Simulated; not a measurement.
# C2Bi2F2Ca2, ωPBEh: a self-consistent calculation at fixed positions

Program: an electronic-structure code (development build), plane waves with its own PAW datasets. The cell is a known structure type with other elements put in, at an estimated volume. It was generated, and needn't be a real material.

## Input

Lengths are in Å, energies in eV and positions fractional. Keys for the starting density, mixing and convergence are left out.

```yaml
crystal:
  lattice:
    - [2.670512, 2.670512, 0.0]
    - [2.670512, -2.670512, 0.0]
    - [0.0, 0.0, -13.541889]
  atoms:
    - { symbol: C, position: [0.25, 0.25, 0.0] }
    - { symbol: C, position: [0.75, 0.75, 0.0] }
    - { symbol: Bi, position: [0.25, 0.75, 0.9051] }
    - { symbol: Bi, position: [0.75, 0.25, 0.0949] }
    - { symbol: F, position: [0.25, 0.25, 0.5] }
    - { symbol: F, position: [0.75, 0.75, 0.5] }
    - { symbol: Ca, position: [0.25, 0.75, 0.5994] }
    - { symbol: Ca, position: [0.75, 0.25, 0.4006] }
kpoints:
  mp_grid: { grid: [3, 3, 1], shift: [0, 0, 0] }
magnetization:
  spin_polarized: false
scf:
  occupations: { method: fermi_dirac }
hamiltonian:
  pseudopotentials: { kind: paw }
  xc: wpbeh
basis:
  ecutwfc: 420
```

## Result

The hybrid ran on the mesh above. Its free energy and density were then corrected to a 5×5×2 mesh, by adding the change that a PBE run showed between the two meshes.

- Free energy: -30529.0831 eV per cell, -3816.1354 eV per atom (its zero depends on the PAW datasets)
- Valence electrons: 72
- k-points at the start of the run: 3
- Spin: not polarised

Electrons near each atom are the smooth valence density's integral over a sphere (radii in Å: C 1.06, Bi 1.40, F 0.96, Ca 1.40). The spheres may overlap, only waves up to 11 Å⁻¹ are summed, and the values aren't ionic charges.

| Atom | Electrons |
|---|---|
| C 1 | 3.69 |
| C 2 | 3.69 |
| Bi 3 | 13.03 |
| Bi 4 | 13.03 |
| F 5 | 6.78 |
| F 6 | 6.78 |
| Ca 7 | 8.40 |
| Ca 8 | 8.40 |

Long-wave Fourier components of the smooth valence density, as its integral over the cell times exp(-iG·r), in electrons:

| h k l | d, Å | Re | Im |
|---|---|---|---|
| 0 0 1 | 13.542 | 2.38 | 0.00 |
| 0 0 2 | 6.771 | 35.5 | 0.00 |
| 0 0 3 | 4.514 | -6.80 | 0.00 |
| 0 1 1 | 3.638 | -18.1 | 0.00 |
| 0 1 -1 | 3.638 | 18.1 | 0.00 |
| 1 0 1 | 3.638 | 18.1 | 0.00 |
| 1 0 -1 | 3.638 | -18.1 | 0.00 |
| 0 0 4 | 3.385 | -5.51 | 0.00 |
| 0 1 2 | 3.298 | -4.93 | 0.00 |
| 0 1 -2 | 3.298 | 4.93 | 0.00 |
| 1 0 2 | 3.298 | 4.93 | 0.00 |
| 1 0 -2 | 3.298 | -4.93 | 0.00 |
| 0 1 3 | 2.897 | -25.2 | 0.00 |
| 0 1 -3 | 2.897 | 25.2 | 0.00 |

This state isn't known to be the ground state.
